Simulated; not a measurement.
# Se4Na2Ni4, PBE +U: a self-consistent calculation at fixed positions

Program: an electronic-structure code (development build), plane waves with its own PAW datasets. The cell is a known structure type with other elements put in, at an estimated volume. It was generated, and needn't be a real material.

## Input

Lengths are in Å, energies in eV and positions fractional. Keys for the starting density, mixing and convergence are left out.

```yaml
crystal:
  lattice:
    - [3.715119, 3.715119, 0.0]
    - [5.572679, 1.85756, -6.396304]
    - [1.85756, 5.572679, -6.396304]
  atoms:
    - { symbol: Se, position: [0.22, 0.14, 0.14] }
    - { symbol: Se, position: [0.72, 0.64, 0.64] }
    - { symbol: Se, position: [0.28, 0.36, 0.36] }
    - { symbol: Se, position: [0.78, 0.86, 0.86] }
    - { symbol: Na, position: [0.0, 0.0, 0.0] }
    - { symbol: Na, position: [0.5, 0.5, 0.5] }
    - { symbol: Ni, position: [0.25, 0.0, 0.5] }
    - { symbol: Ni, position: [0.75, 0.5, 0.0] }
    - { symbol: Ni, position: [0.25, 0.5, 0.0] }
    - { symbol: Ni, position: [0.75, 0.0, 0.5] }
kpoints:
  mp_grid: { grid: [5, 4, 4], shift: [0.5, 0.5, 0.5] }
magnetization:
  spin_polarized: true
  magnetic_field: -162.8
scf:
  occupations: { method: fermi_dirac }
hamiltonian:
  pseudopotentials: { kind: paw }
  xc: pbe
  hubbard:
    projectors: all-electron-ortho-atomic
    sites: [{ species: Ni, l: d, u_eff: 3.22 }]
total_charge: -1
basis:
  ecutwfc: 420
```

## Result

- Free energy: -48195.8424 eV per cell, -4819.5842 eV per atom (its zero depends on the PAW datasets)
- Energy extrapolated to zero smearing: -48195.7126 eV per cell
- Valence electrons: 155
- k-points at the start of the run: 26
- Spin: collinear
- Total spin moment of the cell: about -0.5 μB

Electrons near each atom are the smooth valence density's integral over a sphere (radii in Å: Se 1.40, Na 1.40, Ni 1.38). The spheres may overlap, only waves up to 11 Å⁻¹ are summed, and the values aren't ionic charges. The spin moments are the program's own, from other spheres that don't overlap.

| Atom | Electrons | Spin moment, μB |
|---|---|---|
| Se 1 | 15.33 | -0.01 |
| Se 2 | 15.33 | -0.01 |
| Se 3 | 15.33 | -0.01 |
| Se 4 | 15.33 | -0.01 |
| Na 5 | 8.27 | 0.00 |
| Na 6 | 8.27 | 0.00 |
| Ni 7 | 18.12 | -0.10 |
| Ni 8 | 18.12 | -0.10 |
| Ni 9 | 18.12 | -0.10 |
| Ni 10 | 18.12 | -0.10 |

Long-wave Fourier components of the smooth valence density, as its integral over the cell times exp(-iG·r), in electrons:

| h k l | d, Å | Re | Im |
|---|---|---|---|
| 0 1 1 | 6.396 | -61.9 | 0.00 |
| 1 0 1 | 3.568 | -16.6 | 0.00 |
| 1 1 0 | 3.568 | -16.6 | 0.00 |
| 1 1 2 | 3.568 | -16.6 | 0.00 |
| 1 2 1 | 3.568 | -16.6 | 0.00 |
| 0 2 2 | 3.198 | 27.7 | 0.00 |
| 1 2 3 | 2.801 | 49.1 | 0.00 |
| 1 3 2 | 2.801 | 49.1 | 0.00 |
| 1 0 -1 | 2.801 | 49.1 | 0.00 |
| 1 -1 0 | 2.801 | 49.1 | 0.00 |
| 0 1 -1 | 2.627 | 1.11 | 0.00 |
| 2 2 2 | 2.627 | 1.12 | 0.00 |
| 2 1 1 | 2.430 | 53.8 | 0.00 |
| 2 3 3 | 2.430 | 53.8 | 0.00 |

This state isn't known to be the ground state.
